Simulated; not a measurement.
# Ni2V4Se8, PBE: a self-consistent calculation at fixed positions

Program: an electronic-structure code (development build), plane waves with its own PAW datasets. The cell is a slab in vacuum. It was generated, and needn't be a real material.

## Input

Lengths are in Å, energies in eV and positions fractional. Keys for the starting density, mixing and convergence are left out.

```yaml
crystal:
  lattice:
    - [6.661988, 0.0, 0.0]
    - [1.611816, -6.783764, 0.0]
    - [0.0, 0.0, 18.043091]
  atoms:
    - { symbol: Ni, position: [0.82221, 0.211919, 0.123395] }
    - { symbol: Ni, position: [0.637215, 0.488242, 0.259336] }
    - { symbol: V, position: [0.443375, 0.381931, 0.032725] }
    - { symbol: V, position: [0.227704, 0.667069, 0.189199] }
    - { symbol: V, position: [0.458485, 0.785628, 0.048429] }
    - { symbol: V, position: [0.230881, 0.070753, 0.201012] }
    - { symbol: Se, position: [0.167142, 0.123598, 0.061133] }
    - { symbol: Se, position: [0.983846, 0.433137, 0.216861] }
    - { symbol: Se, position: [0.682379, 0.033823, 0.033414] }
    - { symbol: Se, position: [0.47922, 0.31111, 0.176354] }
    - { symbol: Se, position: [0.137112, 0.662054, 0.047321] }
    - { symbol: Se, position: [0.940928, 0.937973, 0.204503] }
    - { symbol: Se, position: [0.726495, 0.533573, 0.02996] }
    - { symbol: Se, position: [0.540842, 0.795564, 0.187904] }
kpoints:
  mp_grid: { grid: [3, 3, 1], shift: [0.5, 0.0, 0.0] }
magnetization:
  spin_polarized: false
scf:
  occupations: { method: fermi_dirac }
  lower_state_search: "off"
hamiltonian:
  pseudopotentials: { kind: paw }
  xc: pbe
basis:
  ecutwfc: 420
```

## Result

- Free energy: -67084.2376 eV per cell, -4791.7313 eV per atom (its zero depends on the PAW datasets)
- Energy extrapolated to zero smearing: -67083.9403 eV per cell
- Valence electrons: 216
- k-points at the start of the run: 5
- Spin: not polarised

Electrons near each atom are the smooth valence density's integral over a sphere (radii in Å: Ni 1.38, V 1.40, Se 1.40). The spheres may overlap, only waves up to 11 Å⁻¹ are summed, and the values aren't ionic charges.

| Atom | Electrons |
|---|---|
| Ni 1 | 17.66 |
| Ni 2 | 17.44 |
| V 3 | 12.06 |
| V 4 | 12.16 |
| V 5 | 12.31 |
| V 6 | 12.16 |
| Se 7 | 14.97 |
| Se 8 | 15.02 |
| Se 9 | 15.01 |
| Se 10 | 15.14 |
| Se 11 | 15.04 |
| Se 12 | 15.19 |
| Se 13 | 15.18 |
| Se 14 | 15.12 |

Long-wave Fourier components of the smooth valence density, as its integral over the cell times exp(-iG·r), in electrons:

| h k l | d, Å | Re | Im |
|---|---|---|---|
| 0 0 1 | 18.043 | 127 | -137 |
| 0 0 2 | 9.021 | -9.52 | -111 |
| 0 1 0 | 6.784 | -12.5 | -6.71 |
| 1 0 0 | 6.481 | -14.2 | 10.5 |
| 0 1 1 | 6.350 | -4.75 | 5.35 |
| 0 1 -1 | 6.350 | 7.60 | -13.7 |
| 1 0 1 | 6.100 | -5.53 | 6.10 |
| 1 0 -1 | 6.100 | -17.0 | -0.53 |
| 0 0 3 | 6.014 | -19.8 | -11.1 |
| 0 1 2 | 5.422 | -0.55 | -7.92 |
| 0 1 -2 | 5.422 | 17.9 | 11.3 |
| 1 1 0 | 5.344 | 29.2 | -16.1 |
| 1 0 2 | 5.264 | -13.7 | 0.21 |
| 1 0 -2 | 5.264 | -6.34 | -2.28 |

This state isn't known to be the ground state.
